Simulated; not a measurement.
# N6La3Mn2, PBE: a self-consistent calculation at fixed positions

Program: an electronic-structure code (development build), plane waves with its own PAW datasets. The cell is a known structure type with other elements put in, then strained and with its atoms displaced. It was generated, and needn't be a real material.

## Input

Lengths are in Å, energies in eV and positions fractional. Keys for the starting density, mixing and convergence are left out.

```yaml
crystal:
  lattice:
    - [-0.027607, 3.973174, -0.02585]
    - [3.918273, -0.027607, -0.021419]
    - [2.000774, 2.039693, -10.189781]
  atoms:
    - { symbol: "N", position: [0.919986, 0.405853, 0.164302] }
    - { symbol: "N", position: [0.423484, 0.896157, 0.177205] }
    - { symbol: "N", position: [0.080633, 0.597916, 0.830214] }
    - { symbol: "N", position: [0.588102, 0.077953, 0.827301] }
    - { symbol: La, position: [0.97324, 0.002675, 0.000176] }
    - { symbol: Mn, position: [0.407968, 0.39245, 0.207246] }
    - { symbol: Mn, position: [0.56926, 0.603194, 0.803953] }
    - { symbol: "N", position: [0.299659, 0.298408, 0.38302] }
    - { symbol: "N", position: [0.702538, 0.672067, 0.60903] }
    - { symbol: La, position: [0.836593, 0.811354, 0.357188] }
    - { symbol: La, position: [0.1804, 0.188305, 0.641022] }
kpoints:
  mp_grid: { grid: [5, 5, 2], shift: [0.0, 0.5, 0.0] }
magnetization:
  spin_polarized: false
scf:
  occupations: { method: fermi_dirac }
  lower_state_search: "off"
hamiltonian:
  pseudopotentials: { kind: paw }
  xc: pbe
basis:
  ecutwfc: 420
```

## Result

- Free energy: -28860.7295 eV per cell, -2623.7027 eV per atom (its zero depends on the PAW datasets)
- Energy extrapolated to zero smearing: -28860.5447 eV per cell
- Valence electrons: 93
- k-points at the start of the run: 26
- Spin: not polarised

Electrons near each atom are the smooth valence density's integral over a sphere (radii in Å: N 1.02, La 1.40, Mn 1.40). The spheres may overlap, only waves up to 11 Å⁻¹ are summed, and the values aren't ionic charges.

| Atom | Electrons |
|---|---|
| N 1 | 4.78 |
| N 2 | 4.80 |
| N 3 | 4.79 |
| N 4 | 4.79 |
| La 5 | 8.28 |
| Mn 6 | 15.55 |
| Mn 7 | 15.32 |
| N 8 | 4.80 |
| N 9 | 4.69 |
| La 10 | 8.24 |
| La 11 | 8.20 |

Long-wave Fourier components of the smooth valence density, as its integral over the cell times exp(-iG·r), in electrons:

| h k l | d, Å | Re | Im |
|---|---|---|---|
| 0 0 1 | 10.165 | 7.97 | -0.54 |
| 0 0 2 | 5.082 | -25.3 | 1.45 |
| 1 0 1 | 3.909 | -9.72 | 0.47 |
| 1 0 0 | 3.889 | -11.6 | -0.48 |
| 0 1 1 | 3.855 | -10.7 | 0.44 |
| 0 1 0 | 3.839 | -11.3 | 0.04 |
| 1 0 2 | 3.447 | 12.7 | 1.48 |
| 0 1 2 | 3.408 | 7.25 | 0.31 |
| 1 0 -1 | 3.408 | 6.61 | 1.69 |
| 0 0 3 | 3.388 | -14.7 | 2.28 |
| 0 1 -1 | 3.376 | 9.92 | 0.70 |
| 1 0 3 | 2.861 | 23.4 | -1.53 |
| 0 1 3 | 2.837 | 22.0 | -2.93 |
| 1 0 -2 | 2.823 | 22.5 | 3.63 |

This state isn't known to be the ground state.
